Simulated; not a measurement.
# Re16Sc8, r2SCAN: a self-consistent calculation at fixed positions

Program: an electronic-structure code (development build), plane waves with its own PAW datasets. The cell is a slab in vacuum. It was generated, and needn't be a real material.

## Input

Lengths are in Å, energies in eV and positions fractional. Keys for the starting density, mixing and convergence are left out.

```yaml
crystal:
  lattice:
    - [9.199351, 0.0, 0.0]
    - [-4.482184, 9.147436, 0.0]
    - [0.0, 0.0, 21.79116794]
  atoms:
    - { symbol: Re, position: [0.57892, 0.091656, 0.49008774] }
    - { symbol: Re, position: [0.111544, 0.188963, 0.60993371] }
    - { symbol: Re, position: [0.765372, 0.542401, 0.44041393] }
    - { symbol: Re, position: [0.339602, 0.654167, 0.55553897] }
    - { symbol: Sc, position: [0.253079, 0.131599, 0.48528714] }
    - { symbol: Sc, position: [0.820598, 0.24757, 0.60920467] }
    - { symbol: Sc, position: [0.143738, 0.600392, 0.44377952] }
    - { symbol: Sc, position: [0.69547, 0.703352, 0.55283042] }
    - { symbol: Sc, position: [0.435595, 0.507064, 0.44567306] }
    - { symbol: Sc, position: [0.961103, 0.581187, 0.55734235] }
    - { symbol: Sc, position: [0.31214, 0.944639, 0.39006629] }
    - { symbol: Sc, position: [0.84791, 0.028023, 0.50358298] }
    - { symbol: Re, position: [0.569453, 0.28272, 0.41272377] }
    - { symbol: Re, position: [0.150882, 0.381313, 0.53077546] }
    - { symbol: Re, position: [0.726705, 0.769439, 0.40870183] }
    - { symbol: Re, position: [0.261763, 0.867744, 0.52559391] }
    - { symbol: Re, position: [0.070216, 0.281595, 0.41058349] }
    - { symbol: Re, position: [0.628048, 0.377058, 0.53556837] }
    - { symbol: Re, position: [0.026301, 0.83558, 0.4694643] }
    - { symbol: Re, position: [0.569228, 0.927796, 0.59036083] }
    - { symbol: Re, position: [0.866763, 0.340507, 0.47271316] }
    - { symbol: Re, position: [0.398003, 0.421827, 0.59172385] }
    - { symbol: Re, position: [0.503198, 0.828333, 0.45759769] }
    - { symbol: Re, position: [0.093286, 0.931236, 0.58485076] }
kpoints:
  mp_grid: { grid: [2, 2, 1], shift: [0.5, 0.5, 0.0] }
magnetization:
  spin_polarized: false
scf:
  occupations: { method: fermi_dirac }
  lower_state_search: "off"
hamiltonian:
  pseudopotentials: { kind: paw }
  xc: r2scan
efield:
  axis: 3
  dipole_correction: true
basis:
  ecutwfc: 500
```

## Result

- Free energy: -191188.0582 eV per cell, -7966.1691 eV per atom (its zero depends on the PAW datasets)
- Energy extrapolated to zero smearing: -191187.5433 eV per cell
- Valence electrons: 328
- k-points at the start of the run: 2
- Spin: not polarised

Electrons near each atom are the smooth valence density's integral over a sphere (radii in Å: Re 1.40, Sc 1.40). The spheres may overlap, only waves up to 11 Å⁻¹ are summed, and the values aren't ionic charges.

| Atom | Electrons |
|---|---|
| Re 1 | 13.62 |
| Re 2 | 13.55 |
| Re 3 | 13.67 |
| Re 4 | 13.58 |
| Sc 5 | 9.47 |
| Sc 6 | 9.34 |
| Sc 7 | 9.53 |
| Sc 8 | 9.34 |
| Sc 9 | 9.42 |
| Sc 10 | 9.49 |
| Sc 11 | 9.41 |
| Sc 12 | 9.41 |
| Re 13 | 13.54 |
| Re 14 | 13.73 |
| Re 15 | 13.47 |
| Re 16 | 14.02 |
| Re 17 | 13.37 |
| Re 18 | 13.54 |
| Re 19 | 13.69 |
| Re 20 | 13.35 |
| Re 21 | 13.67 |
| Re 22 | 13.51 |
| Re 23 | 13.59 |
| Re 24 | 13.72 |

Long-wave Fourier components of the smooth valence density, as its integral over the cell times exp(-iG·r), in electrons:

| h k l | d, Å | Re | Im |
|---|---|---|---|
| 0 0 1 | 21.791 | -295 | 6.54 |
| 0 0 2 | 10.896 | 211 | -8.71 |
| 0 1 0 | 9.147 | -3.78 | -4.64 |
| 0 1 1 | 8.434 | 11.6 | 6.05 |
| 0 1 -1 | 8.434 | -1.69 | -3.33 |
| 1 0 0 | 8.261 | -5.88 | -5.47 |
| 1 -1 0 | 8.176 | -5.12 | 2.01 |
| 1 0 1 | 7.724 | 16.2 | 9.78 |
| 1 0 -1 | 7.724 | -5.06 | -1.48 |
| 1 -1 1 | 7.655 | -4.97 | 5.34 |
| 1 -1 -1 | 7.655 | 20.5 | -5.97 |
| 0 0 3 | 7.264 | -107 | 5.03 |
| 0 1 2 | 7.006 | -15.3 | -1.44 |
| 0 1 -2 | 7.006 | 1.29 | 13.6 |

This state isn't known to be the ground state.
